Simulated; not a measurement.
# O6Tl6F2C2, LDA: a self-consistent calculation at fixed positions

Program: an electronic-structure code (development build), plane waves with its own PAW datasets. The cell is a slab in vacuum. It was generated, and needn't be a real material.

## Input

Lengths are in Å, energies in eV and positions fractional. Keys for the starting density, mixing and convergence are left out.

```yaml
crystal:
  lattice:
    - [7.63521, 0.0, 0.0]
    - [3.99927, 8.869503, 0.0]
    - [0.0, 0.0, 19.08133185]
  atoms:
    - { symbol: O, position: [0.695834, 0.524977, 0.39682323] }
    - { symbol: O, position: [0.208094, 0.735412, 0.516028] }
    - { symbol: O, position: [0.709743, 0.347657, 0.4702738] }
    - { symbol: O, position: [0.140944, 0.936049, 0.43526837] }
    - { symbol: O, position: [0.939349, 0.419041, 0.44578685] }
    - { symbol: O, position: [0.893979, 0.860821, 0.4599244] }
    - { symbol: Tl, position: [0.086125, 0.196607, 0.53393735] }
    - { symbol: Tl, position: [0.514785, 0.53863, 0.60317677] }
    - { symbol: Tl, position: [0.638713, 0.117631, 0.56988815] }
    - { symbol: Tl, position: [0.973367, 0.627484, 0.56977241] }
    - { symbol: F, position: [0.426246, 0.145928, 0.45213538] }
    - { symbol: F, position: [0.303039, 0.373659, 0.57154498] }
    - { symbol: C, position: [0.764665, 0.43213, 0.43533563] }
    - { symbol: C, position: [0.069015, 0.836982, 0.47146764] }
    - { symbol: Tl, position: [0.357453, 0.434165, 0.43218258] }
    - { symbol: Tl, position: [0.496839, 0.833503, 0.46811157] }
kpoints:
  mp_grid: { grid: [3, 2, 1], shift: [0.5, 0.5, 0.0] }
magnetization:
  spin_polarized: false
scf:
  occupations: { method: fermi_dirac }
hamiltonian:
  pseudopotentials: { kind: paw }
  xc: lda
basis:
  ecutwfc: 420
```

## Result

- Free energy: -72275.9237 eV per cell, -4517.2452 eV per atom (its zero depends on the PAW datasets)
- Energy extrapolated to zero smearing: -72275.8910 eV per cell
- Valence electrons: 136
- k-points at the start of the run: 3
- Spin: not polarised

Electrons near each atom are the smooth valence density's integral over a sphere (radii in Å: O 0.95, Tl 1.40, F 0.96, C 1.06). The spheres may overlap, only waves up to 11 Å⁻¹ are summed, and the values aren't ionic charges.

| Atom | Electrons |
|---|---|
| O 1 | 6.17 |
| O 2 | 5.70 |
| O 3 | 5.93 |
| O 4 | 5.61 |
| O 5 | 5.84 |
| O 6 | 5.82 |
| Tl 7 | 11.10 |
| Tl 8 | 11.07 |
| Tl 9 | 11.07 |
| Tl 10 | 11.10 |
| F 11 | 6.57 |
| F 12 | 6.58 |
| C 13 | 6.88 |
| C 14 | 5.05 |
| Tl 15 | 11.12 |
| Tl 16 | 11.09 |

Long-wave Fourier components of the smooth valence density, as its integral over the cell times exp(-iG·r), in electrons:

| h k l | d, Å | Re | Im |
|---|---|---|---|
| 0 0 1 | 19.081 | -124 | 1.74 |
| 0 0 2 | 9.541 | 91.2 | -0.96 |
| 0 1 0 | 8.870 | -19.6 | -5.33 |
| 0 1 1 | 8.043 | 16.1 | 2.71 |
| 0 1 -1 | 8.043 | 13.8 | 7.15 |
| 1 1 0 | 7.065 | 5.38 | 4.78 |
| 1 0 0 | 6.960 | -8.87 | -4.15 |
| 1 1 1 | 6.625 | -12.1 | -4.60 |
| 1 1 -1 | 6.625 | 4.49 | -3.94 |
| 1 0 1 | 6.539 | 6.58 | 4.34 |
| 1 0 -1 | 6.539 | 5.86 | 5.48 |
| 0 1 2 | 6.496 | -5.59 | -0.30 |
| 0 1 -2 | 6.496 | -0.55 | -6.95 |
| 0 0 3 | 6.360 | -49.5 | -3.14 |

This state isn't known to be the ground state.
